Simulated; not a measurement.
# Yb2Au2Sb2, PBE: a self-consistent calculation at fixed positions

Program: an electronic-structure code (development build), plane waves with its own PAW datasets. The cell is strained, with displaced atoms. It was generated, and needn't be a real material.

## Input

Lengths are in Å, energies in eV and positions fractional. Keys for the starting density, mixing and convergence are left out.

```yaml
crystal:
  lattice:
    - [4.475823, 0.043002, -0.055846]
    - [-2.200671, 3.878729, 0.071123]
    - [-0.10029, 0.08958, 8.051436]
  atoms:
    - { symbol: Yb, position: [0.011392, 0.003531, 0.249697] }
    - { symbol: Yb, position: [0.986948, 0.988326, 0.747468] }
    - { symbol: Au, position: [0.330036, 0.665776, 0.047392] }
    - { symbol: Au, position: [0.664767, 0.335871, 0.545012] }
    - { symbol: Sb, position: [0.333897, 0.662689, 0.483387] }
    - { symbol: Sb, position: [0.664993, 0.336099, 0.986933] }
kpoints:
  mp_grid: { grid: [5, 5, 3], shift: [0.5, 0.5, 0.0] }
magnetization:
  spin_polarized: false
scf:
  occupations: { method: fermi_dirac }
  lower_state_search: "off"
hamiltonian:
  pseudopotentials: { kind: paw }
  xc: pbe
basis:
  ecutwfc: 420
```

## Result

- Free energy: -66861.9352 eV per cell, -11143.6559 eV per atom (its zero depends on the PAW datasets)
- Energy extrapolated to zero smearing: -66861.8555 eV per cell
- Valence electrons: 116
- k-points at the start of the run: 38
- Spin: not polarised

Electrons near each atom are the smooth valence density's integral over a sphere (radii in Å: Yb 1.40, Au 1.40, Sb 1.40). The spheres may overlap, only waves up to 11 Å⁻¹ are summed, and the values aren't ionic charges.

| Atom | Electrons |
|---|---|
| Yb 1 | 22.06 |
| Yb 2 | 22.05 |
| Au 3 | 18.05 |
| Au 4 | 18.06 |
| Sb 5 | 13.35 |
| Sb 6 | 13.35 |

Long-wave Fourier components of the smooth valence density, as the integral over the cell of the density times exp(-iG·r), in electrons:

| h k l | d, Å | Re | Im |
|---|---|---|---|
| 0 0 1 | 8.048 | -0.36 | -0.56 |
| 0 0 2 | 4.024 | 7.41 | -12.4 |
| 1 0 0 | 3.914 | 12.5 | -0.07 |
| 0 1 0 | 3.899 | 11.9 | 0.99 |
| 1 -1 0 | 3.848 | 13.2 | -1.07 |
| 0 1 1 | 3.540 | 6.43 | 4.90 |
| 1 0 -1 | 3.535 | 11.1 | -4.93 |
| 1 -1 -1 | 3.517 | -7.95 | 4.12 |
| 1 0 1 | 3.505 | -10.9 | -4.76 |
| 0 1 -1 | 3.478 | -6.47 | 4.58 |
| 1 -1 1 | 3.428 | 6.40 | 4.77 |
| 0 1 2 | 2.832 | -49.7 | 2.95 |
| 1 -1 -2 | 2.828 | -48.5 | -3.67 |
| 1 0 -2 | 2.821 | -49.1 | -3.95 |

This state isn't known to be the ground state.
